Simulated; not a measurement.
# PdK2Cl6, HSE06: a self-consistent calculation at fixed positions

Program: an electronic-structure code (development build), plane waves with its own PAW datasets. The cell is strained, with displaced atoms. It was generated, and needn't be a real material.

## Input

Lengths are in Å, energies in eV and positions fractional. Keys for the starting density, mixing and convergence are left out.

```yaml
crystal:
  lattice:
    - [-0.119637, 4.915131, 4.838623]
    - [4.981867, -0.130374, 4.849359]
    - [4.997914, 4.941914, -0.14642]
  atoms:
    - { symbol: Pd, position: [0.997018, 0.010545, 0.994033] }
    - { symbol: K, position: [0.260585, 0.250675, 0.239444] }
    - { symbol: K, position: [0.753979, 0.757854, 0.740396] }
    - { symbol: Cl, position: [0.770272, 0.224215, 0.244633] }
    - { symbol: Cl, position: [0.249626, 0.776414, 0.218494] }
    - { symbol: Cl, position: [0.239673, 0.771326, 0.760303] }
    - { symbol: Cl, position: [0.768019, 0.225221, 0.766235] }
    - { symbol: Cl, position: [0.232108, 0.232347, 0.760892] }
    - { symbol: Cl, position: [0.767761, 0.780475, 0.240264] }
kpoints:
  mp_grid: { grid: [2, 2, 2], shift: [0, 0, 0] }
magnetization:
  spin_polarized: false
scf:
  occupations: { method: gaussian, width: 0.1562 }
hamiltonian:
  pseudopotentials: { kind: paw }
  xc: hse06
basis:
  ecutwfc: 420
```

## Result

The hybrid ran on the mesh above. Its free energy and density were then corrected to a 3×3×3 mesh, by adding the change that a PBE run showed between the two meshes.

- Free energy: -16544.0169 eV per cell, -1838.2241 eV per atom (its zero depends on the PAW datasets)
- Valence electrons: 78
- k-points at the start of the run: 8
- Spin: not polarised

Electrons near each atom are the smooth valence density's integral over a sphere (radii in Å: Pd 1.40, K 1.40, Cl 1.28). The spheres may overlap, only waves up to 11 Å⁻¹ are summed, and the values aren't ionic charges.

| Atom | Electrons |
|---|---|
| Pd 1 | 17.53 |
| K 2 | 7.78 |
| K 3 | 7.78 |
| Cl 4 | 6.20 |
| Cl 5 | 6.19 |
| Cl 6 | 6.18 |
| Cl 7 | 6.23 |
| Cl 8 | 6.26 |
| Cl 9 | 6.25 |

Long-wave Fourier components of the smooth valence density, as the integral over the cell of the density times exp(-iG·r), in electrons:

| h k l | d, Å | Re | Im |
|---|---|---|---|
| 0 0 1 | 5.831 | 18.8 | 0.64 |
| 0 1 0 | 5.804 | 21.3 | -1.06 |
| 1 0 0 | 5.785 | 18.4 | 0.20 |
| 1 1 1 | 5.604 | 19.4 | -0.31 |
| 0 1 1 | 5.047 | 12.3 | -0.94 |
| 1 0 1 | 4.991 | 12.2 | 0.14 |
| 1 1 0 | 4.914 | 12.2 | -0.13 |
| 1 -1 0 | 3.587 | 16.1 | 2.05 |
| 1 0 -1 | 3.571 | 15.7 | -2.28 |
| 0 1 -1 | 3.559 | 16.0 | -1.38 |
| 1 1 2 | 3.512 | 15.7 | 0.69 |
| 1 2 1 | 3.473 | 16.1 | -0.71 |
| 2 1 1 | 3.447 | 15.8 | -0.12 |
| 1 -1 -1 | 3.066 | 10.7 | 0.54 |

This state isn't known to be the ground state.
